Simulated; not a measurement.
# MnO3La, r2SCAN: a self-consistent calculation at fixed positions

Program: an electronic-structure code (development build), plane waves with its own PAW datasets. The cell is a known structure type with other elements put in, at an estimated volume. It was generated, and needn't be a real material.

## Input

Lengths are in Å, energies in eV and positions fractional. Keys for the starting density, mixing and convergence are left out.

```yaml
crystal:
  lattice:
    - [4.05461942, 0.0, 0.0]
    - [0.0, 4.05461942, 0.0]
    - [0.0, 0.0, 4.05461942]
  atoms:
    - { symbol: Mn, position: [0.0, 0.0, 0.0], spin: 4.0 }
    - { symbol: O, position: [0.5, 0.0, 0.0] }
    - { symbol: O, position: [0.0, 0.5, 0.0] }
    - { symbol: O, position: [0.0, 0.0, 0.5] }
    - { symbol: La, position: [0.5, 0.5, 0.5] }
kpoints:
  mp_grid: { grid: [5, 5, 5], shift: [0.0, 0.0, 0.0] }
magnetization:
  spin_polarized: true
scf:
  occupations: { method: fermi_dirac, width: 0.0125 }
hamiltonian:
  pseudopotentials: { kind: paw }
  xc: r2scan
basis:
  ecutwfc: 500
```

## Result

- Free energy: -11880.9801 eV per cell, -2376.1960 eV per atom (its zero depends on the PAW datasets)
- Energy extrapolated to zero smearing: -11880.9800 eV per cell
- Valence electrons: 44
- k-points at the start of the run: 10
- Spin: collinear
- Total spin moment of the cell: about 4.0 μB

Electrons near each atom are the smooth valence density's integral over a sphere (radii in Å: Mn 1.40, O 0.95, La 1.40). The spheres may overlap, only waves up to 11 Å⁻¹ are summed, and the values aren't ionic charges. The spin moments are the program's own, from other spheres that don't overlap.

| Atom | Electrons | Spin moment, μB |
|---|---|---|
| Mn 1 | 14.81 | 3.47 |
| O 2 | 5.68 | 0.02 |
| O 3 | 5.68 | 0.02 |
| O 4 | 5.68 | 0.02 |
| La 5 | 7.96 | 0.01 |

Long-wave Fourier components of the smooth valence density, as its integral over the cell times exp(-iG·r), in electrons:

| h k l | d, Å | Re | Im |
|---|---|---|---|
| 0 0 1 | 4.055 | 11.2 | 0.00 |
| 0 1 0 | 4.055 | 11.2 | 0.00 |
| 1 0 0 | 4.055 | 11.2 | 0.00 |
| 0 1 1 | 2.867 | 9.19 | 0.00 |
| 0 1 -1 | 2.867 | 9.19 | 0.00 |
| 1 0 1 | 2.867 | 9.19 | 0.00 |
| 1 0 -1 | 2.867 | 9.19 | 0.00 |
| 1 1 0 | 2.867 | 9.19 | 0.00 |
| 1 -1 0 | 2.867 | 9.19 | 0.00 |
| 1 1 1 | 2.341 | -4.76 | 0.00 |
| 1 1 -1 | 2.341 | -4.76 | 0.00 |
| 1 -1 1 | 2.341 | -4.76 | 0.00 |
| 1 -1 -1 | 2.341 | -4.76 | 0.00 |
| 0 0 2 | 2.027 | 18.3 | 0.00 |

This state isn't known to be the ground state.
